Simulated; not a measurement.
# HfPd2Sn, HSE06: a self-consistent calculation at fixed positions

Program: an electronic-structure code (development build), plane waves with its own PAW datasets. The cell is a known structure type with other elements put in, then strained and with its atoms displaced. It was generated, and needn't be a real material.

## Input

Lengths are in Å, energies in eV and positions fractional. Keys for the starting density, mixing and convergence are left out.

```yaml
crystal:
  lattice:
    - [-0.008323, 3.163371, 3.14948]
    - [3.201061, -0.018424, 3.159581]
    - [3.181454, 3.153865, 0.001183]
  atoms:
    - { symbol: Hf, position: [0.513993, 0.534249, 0.509362] }
    - { symbol: Pd, position: [0.219742, 0.270187, 0.236817], spin: 1.0 }
    - { symbol: Pd, position: [0.762317, 0.757296, 0.731711], spin: 1.0 }
    - { symbol: Sn, position: [0.007159, 0.014349, 0.998835] }
kpoints:
  mp_grid: { grid: [3, 3, 3], shift: [0, 0, 0] }
magnetization:
  spin_polarized: true
scf:
  occupations: { method: fermi_dirac }
hamiltonian:
  pseudopotentials: { kind: paw }
  xc: hse06
basis:
  ecutwfc: 420
```

## Result

The hybrid ran on the mesh above. Its free energy and density were then corrected to a 5×5×5 mesh, by adding the change that a PBE run showed between the two meshes.

- Free energy: -35703.2650 eV per cell, -8925.8163 eV per atom (its zero depends on the PAW datasets)
- Valence electrons: 76
- k-points at the start of the run: 14
- Spin: collinear, with every site's spin moment under 0.01 μB

Electrons near each atom are the smooth valence density's integral over a sphere (radii in Å: Hf 1.40, Pd 1.40, Sn 1.40). The spheres may overlap, only waves up to 11 Å⁻¹ are summed, and the values aren't ionic charges.

| Atom | Electrons |
|---|---|
| Hf 1 | 24.13 |
| Pd 2 | 17.74 |
| Pd 3 | 17.73 |
| Sn 4 | 12.59 |

Long-wave Fourier components of the smooth valence density, as the integral over the cell of the density times exp(-iG·r), in electrons:

| h k l | d, Å | Re | Im |
|---|---|---|---|
| 0 1 0 | 3.682 | -10.6 | 3.41 |
| 1 0 0 | 3.666 | -6.31 | 1.49 |
| 1 1 1 | 3.653 | -10.8 | 5.56 |
| 0 0 1 | 3.651 | -10.3 | 1.18 |
| 0 1 1 | 3.195 | 1.43 | -5.96 |
| 1 0 1 | 3.168 | 2.35 | -6.75 |
| 1 1 0 | 3.154 | 1.30 | -5.82 |
| 1 -1 0 | 2.260 | 36.8 | 4.48 |
| 1 2 1 | 2.249 | 34.8 | -9.07 |
| 1 0 -1 | 2.241 | 36.8 | -1.44 |
| 1 1 2 | 2.240 | 35.5 | -3.39 |
| 0 1 -1 | 2.238 | 36.5 | -5.91 |
| 2 1 1 | 2.232 | 34.9 | -4.81 |
| 0 2 1 | 1.930 | -3.99 | 4.52 |

This state isn't known to be the ground state.
